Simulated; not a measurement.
# Sb4Re2S4, PBE0: a self-consistent calculation at fixed positions

Program: an electronic-structure code (development build), plane waves with its own PAW datasets. The cell is a known structure type with other elements put in, then strained and with its atoms displaced. It was generated, and needn't be a real material.

## Input

Lengths are in Å, energies in eV and positions fractional. Keys for the starting density, mixing and convergence are left out.

```yaml
crystal:
  lattice:
    - [-5.1e-05, 3.86571, -0.00242]
    - [5.241877, -1.932924, -0.010673]
    - [-0.021044, 1.93976, -11.022918]
  atoms:
    - { symbol: Sb, position: [0.977665, 0.735122, 0.814442] }
    - { symbol: Sb, position: [0.030765, 0.263763, 0.172259] }
    - { symbol: Sb, position: [0.822963, 0.232141, 0.610404] }
    - { symbol: Sb, position: [0.203005, 0.784292, 0.39302] }
    - { symbol: Re, position: [0.401726, 0.761945, 0.000465] }
    - { symbol: Re, position: [0.577989, 0.250972, 0.022343] }
    - { symbol: S, position: [0.183432, 0.192865, 0.761739] }
    - { symbol: S, position: [0.76545, 0.815886, 0.251987] }
    - { symbol: S, position: [0.576769, 0.773748, 0.595166] }
    - { symbol: S, position: [0.391571, 0.192088, 0.405167] }
kpoints:
  mp_grid: { grid: [3, 2, 1], shift: [0, 0, 0] }
magnetization:
  spin_polarized: false
scf:
  occupations: { method: fermi_dirac }
hamiltonian:
  pseudopotentials: { kind: paw }
  xc: pbe0
basis:
  ecutwfc: 420
```

## Result

The hybrid ran on the mesh above. Its free energy and density were then corrected to a 5×4×2 mesh, by adding the change that a PBE run showed between the two meshes.

- Free energy: -51288.7937 eV per cell, -5128.8794 eV per atom (its zero depends on the PAW datasets)
- Valence electrons: 114
- k-points at the start of the run: 4
- Spin: not polarised

Electrons near each atom are the smooth valence density's integral over a sphere (radii in Å: Sb 1.40, Re 1.40, S 1.32). The spheres may overlap, only waves up to 11 Å⁻¹ are summed, and the values aren't ionic charges.

| Atom | Electrons |
|---|---|
| Sb 1 | 13.03 |
| Sb 2 | 13.27 |
| Sb 3 | 13.00 |
| Sb 4 | 13.31 |
| Re 5 | 13.27 |
| Re 6 | 13.52 |
| S 7 | 5.40 |
| S 8 | 5.45 |
| S 9 | 5.35 |
| S 10 | 5.56 |

Long-wave Fourier components of the smooth valence density, as its integral over the cell times exp(-iG·r), in electrons:

| h k l | d, Å | Re | Im |
|---|---|---|---|
| 0 0 1 | 11.022 | 9.59 | -1.32 |
| 0 0 2 | 5.511 | 7.90 | -4.09 |
| 0 1 0 | 5.242 | 8.41 | -0.08 |
| 0 1 1 | 4.734 | -9.72 | -2.91 |
| 0 1 -1 | 4.733 | 0.46 | 0.16 |
| 0 1 2 | 3.799 | -31.4 | 1.54 |
| 0 1 -2 | 3.797 | 33.0 | -2.49 |
| 0 0 3 | 3.674 | 9.22 | -6.89 |
| 1 0 1 | 3.580 | -18.5 | 2.81 |
| 1 -1 1 | 3.579 | 9.44 | -0.21 |
| 1 -1 0 | 3.578 | -17.6 | 0.51 |
| 1 0 0 | 3.578 | 6.93 | -2.44 |
| 1 0 2 | 3.254 | -9.06 | -1.59 |
| 1 -1 2 | 3.254 | 7.95 | 0.12 |

This state isn't known to be the ground state.
